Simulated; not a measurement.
# Pb2Ge2S8Li4, LDA: a self-consistent calculation at fixed positions

Program: an electronic-structure code (development build), plane waves with its own PAW datasets. The cell is a slab in vacuum. It was generated, and needn't be a real material.

## Input

Lengths are in Å, energies in eV and positions fractional. Keys for the starting density, mixing and convergence are left out.

```yaml
crystal:
  lattice:
    - [10.323364, 0.0, 0.0]
    - [0.972746, -6.115139, 0.0]
    - [0.0, 0.0, 19.71144956]
  atoms:
    - { symbol: Pb, position: [0.704923, 0.809713, 0.43655116] }
    - { symbol: Pb, position: [0.236341, 0.53839, 0.58378324] }
    - { symbol: Ge, position: [0.446689, 0.454357, 0.37428555] }
    - { symbol: Ge, position: [0.971737, 0.17818, 0.51564215] }
    - { symbol: S, position: [0.144593, 0.263399, 0.44842367] }
    - { symbol: S, position: [0.66012, 0.931802, 0.59194131] }
    - { symbol: S, position: [0.783983, 0.277491, 0.45376767] }
    - { symbol: S, position: [0.288741, 0.017322, 0.60134209] }
    - { symbol: S, position: [0.441233, 0.592988, 0.46812559] }
    - { symbol: S, position: [0.959739, 0.289316, 0.62967452] }
    - { symbol: S, position: [0.471602, 0.110233, 0.37032548] }
    - { symbol: S, position: [0.961023, 0.836099, 0.51584927] }
    - { symbol: Li, position: [0.096569, 0.672693, 0.39158251] }
    - { symbol: Li, position: [0.614517, 0.331409, 0.54450007] }
    - { symbol: Li, position: [0.330663, 0.000916, 0.47948201] }
    - { symbol: Li, position: [0.861218, 0.711333, 0.61806819] }
kpoints:
  mp_grid: { grid: [2, 3, 1], shift: [0.5, 0.5, 0.0] }
magnetization:
  spin_polarized: false
scf:
  occupations: { method: fermi_dirac }
hamiltonian:
  pseudopotentials: { kind: paw }
  xc: lda
basis:
  ecutwfc: 420
```

## Result

- Free energy: -39401.7331 eV per cell, -2462.6083 eV per atom (its zero depends on the PAW datasets)
- Energy extrapolated to zero smearing: -39401.5988 eV per cell
- Valence electrons: 116
- k-points at the start of the run: 3
- Spin: not polarised

Electrons near each atom are the smooth valence density's integral over a sphere (radii in Å: Pb 1.40, Ge 1.40, S 1.32, Li 1.40). The spheres may overlap, only waves up to 11 Å⁻¹ are summed, and the values aren't ionic charges.

| Atom | Electrons |
|---|---|
| Pb 1 | 11.75 |
| Pb 2 | 11.71 |
| Ge 3 | 13.28 |
| Ge 4 | 13.21 |
| S 5 | 5.19 |
| S 6 | 5.01 |
| S 7 | 5.22 |
| S 8 | 4.97 |
| S 9 | 5.44 |
| S 10 | 5.09 |
| S 11 | 5.30 |
| S 12 | 5.33 |
| Li 13 | 2.21 |
| Li 14 | 2.49 |
| Li 15 | 2.72 |
| Li 16 | 2.64 |

Long-wave Fourier components of the smooth valence density, as its integral over the cell times exp(-iG·r), in electrons:

| h k l | d, Å | Re | Im |
|---|---|---|---|
| 0 0 1 | 19.711 | -98.9 | -3.65 |
| 1 0 0 | 10.195 | -1.22 | -2.40 |
| 0 0 2 | 9.856 | 57.4 | 4.87 |
| 1 0 1 | 9.056 | 0.73 | 17.6 |
| 1 0 -1 | 9.056 | -5.75 | -16.9 |
| 1 0 2 | 7.086 | 3.84 | -19.3 |
| 1 0 -2 | 7.086 | 18.3 | 28.0 |
| 0 0 3 | 6.571 | -13.7 | -3.25 |
| 0 1 0 | 6.115 | -4.29 | -8.62 |
| 0 1 1 | 5.840 | 0.79 | 11.6 |
| 0 1 -1 | 5.840 | 2.72 | 2.06 |
| 1 1 0 | 5.650 | 3.30 | 5.83 |
| 1 0 3 | 5.523 | -7.32 | 8.26 |
| 1 0 -3 | 5.523 | -29.8 | -25.7 |

This state isn't known to be the ground state.
